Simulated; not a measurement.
# YSbRh, a composed functional: a self-consistent calculation at fixed positions

Program: an electronic-structure code (development build), plane waves with its own PAW datasets. The cell is a known structure type with other elements put in, at an estimated volume. It was generated, and needn't be a real material.

## Input

Lengths are in Å, energies in eV and positions fractional. Keys for the starting density, mixing and convergence are left out.

```yaml
crystal:
  lattice:
    - [0.0, 3.234248, 3.234248]
    - [3.234248, 0.0, 3.234248]
    - [3.234248, 3.234248, 0.0]
  atoms:
    - { symbol: "Y", position: [0.5, 0.5, 0.5] }
    - { symbol: Sb, position: [0.0, 0.0, 0.0] }
    - { symbol: Rh, position: [0.25, 0.25, 0.25] }
kpoints:
  mp_grid: { grid: [5, 5, 5], shift: [0.0, 0.0, 0.0] }
magnetization:
  spin_polarized: false
scf:
  occupations: { method: methfessel_paxton, width: 0.0433 }
  lower_state_search: "off"
hamiltonian:
  pseudopotentials: { kind: paw }
  xc:
    exchange: { pbe: { weight: 1.0, kappa: 0.64, mu: 0.1763 } }
    correlation: lyp
basis:
  ecutwfc: 420
```

## Result

- Free energy: -16626.5167 eV per cell, -5542.1722 eV per atom (its zero depends on the PAW datasets)
- Energy extrapolated to zero smearing: -16626.5162 eV per cell
- Valence electrons: 43
- k-points at the start of the run: 10
- Spin: not polarised

Electrons near each atom are the smooth valence density's integral over a sphere (radii in Å: Y 1.40, Sb 1.40, Rh 1.40). The spheres may overlap, only waves up to 11 Å⁻¹ are summed, and the values aren't ionic charges.

| Atom | Electrons |
|---|---|
| Y 1 | 9.04 |
| Sb 2 | 13.26 |
| Rh 3 | 16.46 |

Long-wave Fourier components of the smooth valence density, as the integral over the cell of the density times exp(-iG·r), in electrons:

| h k l | d, Å | Re | Im |
|---|---|---|---|
| 0 0 1 | 3.735 | 3.88 | -12.6 |
| 0 1 0 | 3.735 | 3.88 | -12.6 |
| 1 0 0 | 3.735 | 3.88 | -12.6 |
| 1 1 1 | 3.735 | 3.88 | 12.6 |
| 0 1 1 | 3.234 | 3.73 | 0.00 |
| 1 0 1 | 3.234 | 3.73 | 0.00 |
| 1 1 0 | 3.234 | 3.73 | 0.00 |
| 1 2 1 | 2.287 | 18.5 | 0.00 |
| 2 1 1 | 2.287 | 18.5 | 0.00 |
| 0 1 -1 | 2.287 | 18.5 | 0.00 |
| 1 0 -1 | 2.287 | 18.5 | 0.00 |
| 1 1 2 | 2.287 | 18.5 | 0.00 |
| 1 -1 0 | 2.287 | 18.5 | 0.00 |
| 0 1 2 | 1.950 | 2.95 | 6.33 |

This state isn't known to be the ground state.
